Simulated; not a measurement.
# Ga4O8H4Bi, r2SCAN: a self-consistent calculation at fixed positions

Program: an electronic-structure code (development build), plane waves with its own PAW datasets. The cell is a crystal's, with a point defect. It was generated, and needn't be a real material.

## Input

Lengths are in Å, energies in eV and positions fractional. Keys for the starting density, mixing and convergence are left out.

```yaml
crystal:
  lattice:
    - [10.386657, -0.043301, -0.188425]
    - [-0.013149, 3.212788, 0.006008]
    - [-0.086933, 0.009127, 4.713044]
  atoms:
    - { symbol: Ga, position: [0.359632, 0.252998, 0.549595] }
    - { symbol: Ga, position: [0.13566, 0.76416, 0.021975] }
    - { symbol: Ga, position: [0.850037, 0.257761, 0.956857] }
    - { symbol: Ga, position: [0.648825, 0.740628, 0.456509] }
    - { symbol: O, position: [0.207348, 0.216624, 0.285352] }
    - { symbol: O, position: [0.302106, 0.75433, 0.775705] }
    - { symbol: O, position: [0.692579, 0.227423, 0.202382] }
    - { symbol: O, position: [0.807432, 0.758774, 0.690115] }
    - { symbol: O, position: [0.452418, 0.726117, 0.314037] }
    - { symbol: O, position: [0.053819, 0.241133, 0.795776] }
    - { symbol: O, position: [0.944755, 0.723329, 0.220201] }
    - { symbol: O, position: [0.553152, 0.2555, 0.688045] }
    - { symbol: H, position: [0.421012, 0.771464, 0.074689] }
    - { symbol: H, position: [0.068361, 0.250298, 0.567533] }
    - { symbol: H, position: [0.910307, 0.802342, 0.412101] }
    - { symbol: H, position: [0.571017, 0.267342, 0.886082] }
    - { symbol: Bi, position: [0.104899, 0.822971, 0.52818] }
kpoints:
  mp_grid: { grid: [2, 6, 4], shift: [0.0, 0.0, 0.5] }
magnetization:
  spin_polarized: false
scf:
  occupations: { method: fermi_dirac }
  lower_state_search: "off"
hamiltonian:
  pseudopotentials: { kind: paw }
  xc: r2scan
total_charge: -2
basis:
  ecutwfc: 500
```

## Result

- Free energy: -32145.9599 eV per cell, -1890.9388 eV per atom (its zero depends on the PAW datasets)
- Energy extrapolated to zero smearing: -32145.9086 eV per cell
- Valence electrons: 121
- k-points at the start of the run: 24
- Spin: not polarised

Electrons near each atom are the smooth valence density's integral over a sphere (radii in Å: Ga 1.40, O 0.95, H 0.66, Bi 1.40). The spheres may overlap, only waves up to 11 Å⁻¹ are summed, and the values aren't ionic charges.

| Atom | Electrons |
|---|---|
| Ga 1 | 12.56 |
| Ga 2 | 13.03 |
| Ga 3 | 12.27 |
| Ga 4 | 12.40 |
| O 5 | 5.91 |
| O 6 | 5.78 |
| O 7 | 5.74 |
| O 8 | 5.76 |
| O 9 | 5.78 |
| O 10 | 6.11 |
| O 11 | 5.94 |
| O 12 | 5.95 |
| H 13 | 0.68 |
| H 14 | 1.21 |
| H 15 | 0.98 |
| H 16 | 1.11 |
| Bi 17 | 14.26 |

Long-wave Fourier components of the smooth valence density, as its integral over the cell times exp(-iG·r), in electrons:

| h k l | d, Å | Re | Im |
|---|---|---|---|
| 1 0 0 | 10.381 | 10.9 | -7.44 |
| 2 0 0 | 5.191 | -5.72 | -11.2 |
| 0 0 1 | 4.711 | -12.9 | 3.57 |
| 1 0 -1 | 4.350 | 16.1 | 3.97 |
| 1 0 1 | 4.232 | 22.1 | 7.89 |
| 2 0 -1 | 3.554 | 4.15 | 6.50 |
| 3 0 0 | 3.460 | -3.45 | -10.4 |
| 2 0 1 | 3.426 | -9.45 | 6.88 |
| 0 1 0 | 3.213 | 4.16 | 7.55 |
| 1 -1 0 | 3.076 | -0.17 | -11.0 |
| 1 1 0 | 3.062 | 8.16 | 3.45 |
| 3 0 -1 | 2.839 | -24.2 | 7.12 |
| 2 -1 0 | 2.742 | -18.8 | -7.24 |
| 3 0 1 | 2.741 | -17.7 | 3.29 |

This state isn't known to be the ground state.
